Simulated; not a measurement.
# Co2F6Rb2, r2SCAN: a self-consistent calculation at fixed positions

Program: an electronic-structure code (development build), plane waves with its own PAW datasets. The cell is a known structure type with other elements put in, at an estimated volume. It was generated, and needn't be a real material.

## Input

Lengths are in Å, energies in eV and positions fractional. Keys for the starting density, mixing and convergence are left out.

```yaml
crystal:
  lattice:
    - [4.1371859, 0.0, 0.0]
    - [0.0, 4.1371859, 0.0]
    - [0.0, 0.0, 8.27437179]
  atoms:
    - { symbol: Co, position: [0.0, 0.0, 0.0], spin: 3.0 }
    - { symbol: Co, position: [0.0, 0.0, 0.5], spin: -3.0 }
    - { symbol: F, position: [0.5, 0.0, 0.0] }
    - { symbol: F, position: [0.5, 0.0, 0.5] }
    - { symbol: F, position: [0.0, 0.5, 0.0] }
    - { symbol: F, position: [0.0, 0.5, 0.5] }
    - { symbol: F, position: [0.0, 0.0, 0.25] }
    - { symbol: F, position: [0.0, 0.0, 0.75] }
    - { symbol: Rb, position: [0.5, 0.5, 0.25] }
    - { symbol: Rb, position: [0.5, 0.5, 0.75] }
kpoints:
  mp_grid: { grid: [4, 4, 2], shift: [0.0, 0.0, 0.0] }
magnetization:
  spin_polarized: true
scf:
  occupations: { method: gaussian, width: 0.024 }
hamiltonian:
  pseudopotentials: { kind: paw }
  xc: r2scan
basis:
  ecutwfc: 500
```

## Result

- Free energy: -21686.2029 eV per cell, -2168.6203 eV per atom (its zero depends on the PAW datasets)
- Energy extrapolated to zero smearing: -21686.2029 eV per cell
- Valence electrons: 94
- k-points at the start of the run: 20 (the crystal's symmetry wasn't imposed)
- Spin: collinear
- Total spin moment of the cell: about 0.0 μB

Electrons near each atom are the smooth valence density's integral over a sphere (radii in Å: Co 1.39, F 0.96, Rb 1.40). The spheres may overlap, only waves up to 11 Å⁻¹ are summed, and the values aren't ionic charges. The spin moments are the program's own, from other spheres that don't overlap.

| Atom | Electrons | Spin moment, μB |
|---|---|---|
| Co 1 | 16.24 | 2.63 |
| Co 2 | 16.24 | -2.63 |
| F 3 | 6.75 | 0.06 |
| F 4 | 6.75 | -0.06 |
| F 5 | 6.75 | 0.06 |
| F 6 | 6.75 | -0.06 |
| F 7 | 6.75 | 0.00 |
| F 8 | 6.75 | 0.00 |
| Rb 9 | 7.50 | 0.00 |
| Rb 10 | 7.50 | 0.00 |

Long-wave Fourier components of the smooth valence density, as its integral over the cell times exp(-iG·r), in electrons:

| h k l | d, Å | Re | Im |
|---|---|---|---|
| 0 1 0 | 4.137 | 29.0 | 0.00 |
| 1 0 0 | 4.137 | 29.0 | 0.00 |
| 0 0 2 | 4.137 | 29.0 | 0.00 |
| 0 1 1 | 3.700 | 0.02 | 0.00 |
| 0 1 -1 | 3.700 | -0.02 | 0.00 |
| 1 1 0 | 2.925 | 21.6 | 0.00 |
| 1 -1 0 | 2.925 | 21.6 | 0.00 |
| 0 1 2 | 2.925 | 21.7 | 0.00 |
| 0 1 -2 | 2.925 | 21.7 | 0.00 |
| 1 0 2 | 2.925 | 21.7 | 0.00 |
| 1 0 -2 | 2.925 | 21.6 | 0.00 |
| 1 1 1 | 2.758 | 0.05 | 0.00 |
| 1 1 -1 | 2.758 | 0.03 | 0.00 |
| 1 -1 1 | 2.758 | -0.05 | 0.00 |

This state isn't known to be the ground state.
